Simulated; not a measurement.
# W2C2, PBE: a self-consistent calculation at fixed positions

Program: an electronic-structure code (development build), plane waves with its own PAW datasets. The cell matches entry 2102265 of the Crystallography Open Database, at 0.991 times its volume per atom.

## Input

Lengths are in Å, energies in eV and positions fractional. Keys for the starting density, mixing and convergence are left out.

```yaml
crystal:
  lattice:
    - [1.44716536, 2.50656219, 0.0]
    - [4.34149608, -2.50656219, 0.0]
    - [0.0, 0.0, 2.82304424]
  atoms:
    - { symbol: W, position: [0.0, 0.0, 0.0] }
    - { symbol: W, position: [0.5, 0.5, 0.0] }
    - { symbol: C, position: [0.0, 0.66667, 0.5] }
    - { symbol: C, position: [0.5, 0.16667, 0.5] }
kpoints:
  mp_grid: { grid: [6, 4, 6], shift: [0.0, 0.5, 0.5] }
magnetization:
  spin_polarized: true
scf:
  occupations: { method: fermi_dirac }
hamiltonian:
  pseudopotentials: { kind: paw }
  xc: pbe
basis:
  ecutwfc: 420
```

## Result

- Free energy: -21272.0968 eV per cell, -5318.0242 eV per atom (its zero depends on the PAW datasets)
- Energy extrapolated to zero smearing: -21272.0863 eV per cell
- Valence electrons: 36
- k-points at the start of the run: 24
- Spin: collinear, with every site's spin moment under 0.01 μB

Electrons near each atom are the smooth valence density's integral over a sphere (radii in Å: W 1.40, C 1.06). The spheres may overlap, only waves up to 11 Å⁻¹ are summed, and the values aren't ionic charges.

| Atom | Electrons |
|---|---|
| W 1 | 13.04 |
| W 2 | 13.04 |
| C 3 | 4.13 |
| C 4 | 4.13 |

Long-wave Fourier components of the smooth valence density, as its integral over the cell times exp(-iG·r), in electrons:

| h k l | d, Å | Re | Im |
|---|---|---|---|
| 0 0 1 | 2.823 | 9.16 | 0.00 |
| 0 2 0 | 2.507 | 9.65 | -3.23 |
| 1 1 0 | 2.507 | 9.65 | 3.23 |
| 1 -1 0 | 2.507 | 9.65 | -3.23 |
| 0 2 1 | 1.874 | 7.76 | 1.83 |
| 0 2 -1 | 1.874 | 7.76 | 1.83 |
| 1 1 1 | 1.874 | 7.76 | -1.83 |
| 1 1 -1 | 1.874 | 7.76 | -1.83 |
| 1 -1 1 | 1.874 | 7.76 | 1.83 |
| 1 -1 -1 | 1.874 | 7.76 | 1.83 |
| 1 3 0 | 1.447 | 4.05 | 0.00 |
| 1 -3 0 | 1.447 | 4.05 | 0.00 |
| 2 0 0 | 1.447 | 4.05 | 0.00 |
| 0 0 2 | 1.411 | 3.63 | 0.00 |

This state isn't known to be the ground state.
